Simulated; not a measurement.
# BaNiY2O5, PBE: a self-consistent calculation at fixed positions

Program: an electronic-structure code (development build), plane waves with its own PAW datasets. The cell is a slab in vacuum. It was generated, and needn't be a real material.

## Input

Lengths are in Å, energies in eV and positions fractional. Keys for the starting density, mixing and convergence are left out.

```yaml
crystal:
  lattice:
    - [5.793396, 0.0, 0.0]
    - [2.928725, -5.737942, 0.0]
    - [0.0, 0.0, 20.16591497]
  atoms:
    - { symbol: Ba, position: [0.943593, 0.083452, 0.49287098] }
    - { symbol: Ni, position: [0.409013, 0.199795, 0.57849669] }
    - { symbol: "Y", position: [0.63611, 0.7269, 0.52332817] }
    - { symbol: "Y", position: [0.266966, 0.431327, 0.44918263] }
    - { symbol: O, position: [0.035272, 0.458122, 0.55345571] }
    - { symbol: O, position: [0.512648, 0.456489, 0.54491194] }
    - { symbol: O, position: [0.8768, 0.718786, 0.42425382] }
    - { symbol: O, position: [0.406739, 0.725158, 0.42150332] }
    - { symbol: O, position: [0.468601, 0.087653, 0.49359665] }
kpoints:
  mp_grid: { grid: [4, 3, 1], shift: [0.5, 0.5, 0.0] }
magnetization:
  spin_polarized: true
scf:
  occupations: { method: fermi_dirac, width: 0.0119 }
hamiltonian:
  pseudopotentials: { kind: paw }
  xc: pbe
efield:
  axis: 3
  dipole_correction: true
basis:
  ecutwfc: 420
```

## Result

- Free energy: -22326.5719 eV per cell, -2480.7302 eV per atom (its zero depends on the PAW datasets)
- Energy extrapolated to zero smearing: -22326.5710 eV per cell
- Valence electrons: 80
- k-points at the start of the run: 6
- Spin: collinear
- Total spin moment of the cell: about 2.0 μB

Electrons near each atom are the smooth valence density's integral over a sphere (radii in Å: Ba 1.40, Ni 1.38, Y 1.40, O 0.95). The spheres may overlap, only waves up to 11 Å⁻¹ are summed, and the values aren't ionic charges. The spin moments are the program's own, from other spheres that don't overlap.

| Atom | Electrons | Spin moment, μB |
|---|---|---|
| Ba 1 | 7.36 | -0.01 |
| Ni 2 | 17.62 | 1.01 |
| Y 3 | 9.05 | 0.00 |
| Y 4 | 8.96 | 0.00 |
| O 5 | 5.56 | 0.14 |
| O 6 | 5.59 | 0.15 |
| O 7 | 5.50 | 0.23 |
| O 8 | 5.43 | 0.36 |
| O 9 | 5.75 | 0.07 |

Long-wave Fourier components of the smooth valence density, as its integral over the cell times exp(-iG·r), in electrons:

| h k l | d, Å | Re | Im |
|---|---|---|---|
| 0 0 1 | 20.166 | -74.2 | 3.99 |
| 0 0 2 | 10.083 | 58.3 | -7.26 |
| 0 0 3 | 6.722 | -36.7 | 9.23 |
| 0 1 0 | 5.738 | -6.11 | -8.52 |
| 0 1 1 | 5.519 | 16.7 | 9.40 |
| 0 1 -1 | 5.519 | -5.68 | 6.22 |
| 1 1 0 | 5.183 | -20.0 | 12.3 |
| 1 0 0 | 5.160 | -19.8 | -9.23 |
| 0 0 4 | 5.042 | 14.3 | -9.63 |
| 1 1 1 | 5.020 | 15.9 | -16.7 |
| 1 1 -1 | 5.020 | 20.4 | -4.96 |
| 1 0 1 | 4.999 | 19.4 | 1.67 |
| 1 0 -1 | 4.999 | 16.6 | 14.1 |
| 0 1 2 | 4.987 | -23.0 | -8.21 |

This state isn't known to be the ground state.
